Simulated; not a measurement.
# Cu2Al2O4, a composed functional: a self-consistent calculation at fixed positions

Program: an electronic-structure code (development build), plane waves with its own PAW datasets. The cell matches entry 1531583 of the Crystallography Open Database, at 1.049 times its volume per atom.

## Input

Lengths are in Å, energies in eV and positions fractional. Keys for the starting density, mixing and convergence are left out.

```yaml
crystal:
  lattice:
    - [2.864312, 0.0, 0.0]
    - [-1.432156, 2.480571, 0.0]
    - [0.0, 0.0, 11.453895]
  atoms:
    - { symbol: Cu, position: [0.3333, 0.6667, 0.25] }
    - { symbol: Cu, position: [0.6666, 0.3333, 0.75] }
    - { symbol: Al, position: [0.0, 0.0, 0.0] }
    - { symbol: Al, position: [0.0, 0.0, 0.5] }
    - { symbol: O, position: [0.3333, 0.6667, 0.0843] }
    - { symbol: O, position: [0.6666, 0.3333, 0.5843] }
    - { symbol: O, position: [0.3333, 0.6667, 0.4157] }
    - { symbol: O, position: [0.6667, 0.3334, 0.9157] }
kpoints:
  mp_grid: { grid: [5, 5, 1], shift: [0, 0, 0] }
magnetization:
  spin_polarized: false
scf:
  occupations: { method: fermi_dirac }
hamiltonian:
  pseudopotentials: { kind: paw }
  xc:
    exchange: hjs_pbesol
    correlation: pbesol
    exx: { coeff: 0.237, omega: 0.259 }
total_charge: -2
basis:
  ecutwfc: 420
```

## Result

The hybrid ran on the mesh above. Its free energy and density were then corrected to a 7×7×2 mesh, by adding the change that a PBEsol run showed between the two meshes.

- Free energy: -16484.3669 eV per cell, -2060.5459 eV per atom (its zero depends on the PAW datasets)
- Valence electrons: 70
- k-points at the start of the run: 13
- Spin: not polarised

Electrons near each atom are the smooth valence density's integral over a sphere (radii in Å: Cu 1.40, Al 1.40, O 0.95). The spheres may overlap, only waves up to 11 Å⁻¹ are summed, and the values aren't ionic charges.

| Atom | Electrons |
|---|---|
| Cu 1 | 19.17 |
| Cu 2 | 19.17 |
| Al 3 | 4.08 |
| Al 4 | 4.07 |
| O 5 | 5.95 |
| O 6 | 5.95 |
| O 7 | 5.95 |
| O 8 | 5.95 |

Long-wave Fourier components of the smooth valence density, as its integral over the cell times exp(-iG·r), in electrons:

| h k l | d, Å | Re | Im |
|---|---|---|---|
| 0 0 2 | 5.727 | -20.7 | 0.00 |
| 0 0 4 | 2.864 | 20.8 | 0.00 |
| 0 1 0 | 2.481 | -20.9 | 0.00 |
| 1 0 0 | 2.481 | -20.9 | -0.01 |
| 1 -1 0 | 2.481 | -20.9 | -0.01 |
| 0 1 1 | 2.424 | 29.3 | 0.00 |
| 0 1 -1 | 2.424 | -29.3 | 0.00 |
| 1 0 1 | 2.424 | -29.3 | -0.01 |
| 1 0 -1 | 2.424 | 29.3 | 0.01 |
| 1 -1 1 | 2.424 | 29.3 | 0.01 |
| 1 -1 -1 | 2.424 | -29.3 | -0.01 |
| 0 1 2 | 2.276 | 9.00 | 0.00 |
| 0 1 -2 | 2.276 | 9.01 | 0.00 |
| 1 0 2 | 2.276 | 9.01 | 0.01 |

This state isn't known to be the ground state.
